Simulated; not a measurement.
# WSe, a composed functional: a self-consistent calculation at fixed positions

Program: an electronic-structure code (development build), plane waves with its own PAW datasets. The cell is a known structure type with other elements put in, then strained and with its atoms displaced. It was generated, and needn't be a real material.

## Input

Lengths are in Å, energies in eV and positions fractional. Keys for the starting density, mixing and convergence are left out.

```yaml
crystal:
  lattice:
    - [0.038327, 2.559132, 2.635325]
    - [2.700489, -0.043934, 2.717587]
    - [2.680503, 2.621408, -0.023948]
  atoms:
    - { symbol: W, position: [0.896873, 0.03756, 0.039324], spin: 1.0 }
    - { symbol: Se, position: [0.541626, 0.544194, 0.438264], spin: 0.0 }
kpoints:
  mp_grid: { grid: [4, 4, 4], shift: [0, 0, 0] }
magnetization:
  spin_polarized: true
scf:
  occupations: { method: fermi_dirac }
hamiltonian:
  pseudopotentials: { kind: paw }
  xc: { exchange: pbesol, correlation: pbesol, exx: { coeff: 0.207 } }
basis:
  ecutwfc: 420
```

## Result

The hybrid ran on the mesh above. Its free energy and density were then corrected to a 6×6×6 mesh, by adding the change that a PBEsol run showed between the two meshes.

- Free energy: -15718.1218 eV per cell, -7859.0609 eV per atom (its zero depends on the PAW datasets)
- Valence electrons: 30
- k-points at the start of the run: 36
- Spin: collinear, with every site's spin moment under 0.01 μB

Electrons near each atom are the smooth valence density's integral over a sphere (radii in Å: W 1.40, Se 1.40). The spheres may overlap, only waves up to 11 Å⁻¹ are summed, and the values aren't ionic charges.

| Atom | Electrons |
|---|---|
| W 1 | 12.47 |
| Se 2 | 15.58 |

Long-wave Fourier components of the smooth valence density, as its integral over the cell times exp(-iG·r), in electrons:

| h k l | d, Å | Re | Im |
|---|---|---|---|
| 0 1 0 | 3.123 | -3.26 | 1.26 |
| 0 0 1 | 3.094 | -2.92 | -6.15 |
| 1 1 1 | 3.055 | -3.47 | 2.93 |
| 1 0 0 | 2.997 | -4.70 | 7.36 |
| 1 1 0 | 2.686 | 14.4 | -2.57 |
| 0 1 1 | 2.671 | 15.5 | -1.86 |
| 1 0 1 | 2.611 | 15.4 | 3.63 |
| 1 2 1 | 1.915 | 10.3 | -3.35 |
| 0 1 -1 | 1.911 | 9.36 | -4.56 |
| 1 1 2 | 1.874 | 10.5 | 1.43 |
| 1 0 -1 | 1.873 | 7.89 | -1.71 |
| 1 -1 0 | 1.860 | 9.38 | 2.73 |
| 2 1 1 | 1.836 | 8.75 | -0.48 |
| 1 2 0 | 1.642 | -2.00 | 4.77 |

This state isn't known to be the ground state.
